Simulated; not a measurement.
# ThSi2Mn2, HSE06: a self-consistent calculation at fixed positions

Program: an electronic-structure code (development build), plane waves with its own PAW datasets. The cell matches entry 2310520 of the Crystallography Open Database, at 1.018 times its volume per atom.

## Input

Lengths are in Å, energies in eV and positions fractional. Keys for the starting density, mixing and convergence are left out.

```yaml
crystal:
  lattice:
    - [0.0, 4.04482, 0.0]
    - [4.04482, 0.0, 0.0]
    - [2.02241, 2.02241, -5.277579]
  atoms:
    - { symbol: Th, position: [0.0, 0.0, 0.0], spin: 0.0 }
    - { symbol: Si, position: [0.386, 0.386, 0.228], spin: 0.0 }
    - { symbol: Si, position: [0.614, 0.614, 0.772], spin: 0.0 }
    - { symbol: Mn, position: [0.75, 0.25, 0.5], spin: 4.5 }
    - { symbol: Mn, position: [0.25, 0.75, 0.5], spin: 4.5 }
kpoints:
  mp_grid: { grid: [5, 5, 4], shift: [0, 0, 0] }
magnetization:
  spin_polarized: true
scf:
  occupations: { method: fermi_dirac }
hamiltonian:
  pseudopotentials: { kind: paw }
  xc: hse06
basis:
  ecutwfc: 420
```

## Result

- Free energy: -22307.2596 eV per cell, -4461.4519 eV per atom (its zero depends on the PAW datasets)
- Energy extrapolated to zero smearing: -22307.2278 eV per cell
- Valence electrons: 50
- k-points at the start of the run: 33
- Spin: collinear
- Total spin moment of the cell: about 7.3 μB

Electrons near each atom are the smooth valence density's integral over a sphere (radii in Å: Th 1.40, Si 1.40, Mn 1.40). The spheres may overlap, only waves up to 11 Å⁻¹ are summed, and the values aren't ionic charges. The spin moments are the program's own, from other spheres that don't overlap.

| Atom | Electrons | Spin moment, μB |
|---|---|---|
| Th 1 | 8.54 | -0.10 |
| Si 2 | 3.76 | -0.10 |
| Si 3 | 3.76 | -0.10 |
| Mn 4 | 14.49 | 3.74 |
| Mn 5 | 14.49 | 3.74 |

Long-wave Fourier components of the smooth valence density, as its integral over the cell times exp(-iG·r), in electrons:

| h k l | d, Å | Re | Im |
|---|---|---|---|
| 0 0 1 | 5.278 | -17.4 | 0.00 |
| 0 1 0 | 3.777 | 2.85 | 0.00 |
| 0 1 1 | 3.777 | 2.85 | 0.00 |
| 1 0 0 | 3.777 | 2.85 | 0.00 |
| 1 0 1 | 3.777 | 2.85 | 0.00 |
| 1 1 1 | 2.860 | -14.9 | 0.00 |
| 1 -1 0 | 2.860 | -14.9 | 0.00 |
| 0 1 2 | 2.655 | 3.59 | 0.00 |
| 0 1 -1 | 2.655 | 3.59 | 0.00 |
| 1 0 2 | 2.655 | 3.59 | 0.00 |
| 1 0 -1 | 2.655 | 3.59 | 0.00 |
| 0 0 2 | 2.639 | 20.3 | 0.00 |
| 1 1 0 | 2.515 | 20.9 | 0.00 |
| 1 1 2 | 2.515 | 20.9 | 0.00 |

This state isn't known to be the ground state.
